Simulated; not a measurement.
# Ag2Sr2Se4, PBE: a self-consistent calculation at fixed positions

Program: an electronic-structure code (development build), plane waves with its own PAW datasets. The cell is a known structure type with other elements put in, at an estimated volume. It was generated, and needn't be a real material.

## Input

Lengths are in Å, energies in eV and positions fractional. Keys for the starting density, mixing and convergence are left out.

```yaml
crystal:
  lattice:
    - [0.0, 6.350832, 0.0]
    - [6.350832, 0.0, 0.0]
    - [3.175416, 3.175416, -5.784116]
  atoms:
    - { symbol: Ag, position: [0.0, 0.0, 0.0] }
    - { symbol: Ag, position: [0.75, 0.25, 0.5] }
    - { symbol: Sr, position: [0.5, 0.5, 0.0] }
    - { symbol: Sr, position: [0.25, 0.75, 0.5] }
    - { symbol: Se, position: [0.375, 0.395, 0.75] }
    - { symbol: Se, position: [0.605, 0.125, 0.25] }
    - { symbol: Se, position: [0.875, 0.855, 0.75] }
    - { symbol: Se, position: [0.145, 0.625, 0.25] }
kpoints:
  mp_grid: { grid: [3, 3, 3], shift: [0.0, 0.0, 0.0] }
magnetization:
  spin_polarized: false
scf:
  occupations: { method: fermi_dirac }
  lower_state_search: "off"
hamiltonian:
  pseudopotentials: { kind: paw }
  xc: pbe
basis:
  ecutwfc: 420
```

## Result

- Free energy: -44148.0484 eV per cell, -5518.5060 eV per atom (its zero depends on the PAW datasets)
- Energy extrapolated to zero smearing: -44147.9022 eV per cell
- Valence electrons: 122
- k-points at the start of the run: 6
- Spin: not polarised

Electrons near each atom are the smooth valence density's integral over a sphere (radii in Å: Ag 1.40, Sr 1.40, Se 1.40). The spheres may overlap, only waves up to 11 Å⁻¹ are summed, and the values aren't ionic charges.

| Atom | Electrons |
|---|---|
| Ag 1 | 17.87 |
| Ag 2 | 17.87 |
| Sr 3 | 8.45 |
| Sr 4 | 8.45 |
| Se 5 | 15.13 |
| Se 6 | 15.13 |
| Se 7 | 15.13 |
| Se 8 | 15.13 |

Long-wave Fourier components of the smooth valence density, as its integral over the cell times exp(-iG·r), in electrons:

| h k l | d, Å | Re | Im |
|---|---|---|---|
| 0 1 0 | 5.567 | 6.51 | -6.51 |
| 1 0 0 | 5.567 | 6.51 | 6.51 |
| 0 1 1 | 5.567 | 6.51 | 6.51 |
| 1 0 1 | 5.567 | 6.51 | -6.51 |
| 1 1 0 | 3.547 | 39.1 | 47.9 |
| 1 1 2 | 3.547 | 39.1 | -47.9 |
| 1 -1 1 | 3.547 | 39.1 | 47.9 |
| 1 -1 -1 | 3.547 | 39.1 | -47.9 |
| 0 1 -1 | 3.296 | 10.2 | 10.2 |
| 1 0 -1 | 3.296 | 10.2 | -10.2 |
| 0 1 2 | 3.296 | 10.2 | -10.2 |
| 1 0 2 | 3.296 | 10.2 | 10.2 |
| 0 2 1 | 3.175 | -8.24 | 0.00 |
| 2 0 1 | 3.175 | -8.24 | 0.00 |

This state isn't known to be the ground state.
